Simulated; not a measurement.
# Se4SnCdCu2, PBE: a self-consistent calculation at fixed positions

Program: an electronic-structure code (development build), plane waves with its own PAW datasets. The cell is strained, with displaced atoms. It was generated, and needn't be a real material.

## Input

Lengths are in Å, energies in eV and positions fractional. Keys for the starting density, mixing and convergence are left out.

```yaml
crystal:
  lattice:
    - [0.017441, 5.741609, -0.045314]
    - [5.730336, 0.017441, 0.025483]
    - [2.848981, 2.923815, -5.659269]
  atoms:
    - { symbol: Se, position: [0.409188, 0.416742, 0.730292] }
    - { symbol: Se, position: [0.602327, 0.094765, 0.298143] }
    - { symbol: Se, position: [0.846226, 0.908034, 0.728821] }
    - { symbol: Se, position: [0.115357, 0.658525, 0.285169] }
    - { symbol: Sn, position: [0.469918, 0.496067, 0.004613] }
    - { symbol: Cd, position: [0.979774, 0.974508, 0.031911] }
    - { symbol: Cu, position: [0.745036, 0.28641, 0.549744] }
    - { symbol: Cu, position: [0.266919, 0.769486, 0.49224] }
kpoints:
  mp_grid: { grid: [4, 4, 3], shift: [0.5, 0.0, 0.5] }
magnetization:
  spin_polarized: false
scf:
  occupations: { method: fermi_dirac }
  lower_state_search: "off"
hamiltonian:
  pseudopotentials: { kind: paw }
  xc: pbe
basis:
  ecutwfc: 420
```

## Result

- Free energy: -49406.2854 eV per cell, -6175.7857 eV per atom (its zero depends on the PAW datasets)
- Energy extrapolated to zero smearing: -49406.2790 eV per cell
- Valence electrons: 136
- k-points at the start of the run: 24
- Spin: not polarised

Electrons near each atom are the smooth valence density's integral over a sphere (radii in Å: Se 1.40, Sn 1.40, Cd 1.40, Cu 1.40). The spheres may overlap, only waves up to 11 Å⁻¹ are summed, and the values aren't ionic charges.

| Atom | Electrons |
|---|---|
| Se 1 | 15.45 |
| Se 2 | 15.17 |
| Se 3 | 15.16 |
| Se 4 | 15.30 |
| Sn 5 | 12.38 |
| Cd 6 | 18.90 |
| Cu 7 | 18.90 |
| Cu 8 | 18.86 |

Long-wave Fourier components of the smooth valence density, as its integral over the cell times exp(-iG·r), in electrons:

| h k l | d, Å | Re | Im |
|---|---|---|---|
| 0 0 1 | 5.649 | -16.2 | 1.44 |
| 1 0 1 | 5.151 | -1.22 | -6.69 |
| 0 1 0 | 5.129 | 7.52 | 7.25 |
| 0 1 1 | 5.092 | 15.0 | -7.41 |
| 1 0 0 | 5.086 | -0.85 | 3.23 |
| 1 1 1 | 4.068 | -4.71 | 12.9 |
| 1 -1 0 | 4.043 | -6.89 | -0.72 |
| 1 -1 1 | 3.315 | 48.6 | 42.0 |
| 1 1 2 | 3.309 | 38.7 | -56.7 |
| 1 1 0 | 3.294 | 55.3 | 43.5 |
| 1 -1 -1 | 3.261 | 60.6 | -32.0 |
| 1 0 2 | 3.172 | 16.4 | -10.2 |
| 0 1 -1 | 3.160 | -3.34 | 7.58 |
| 0 1 2 | 3.134 | -7.68 | 0.82 |

This state isn't known to be the ground state.
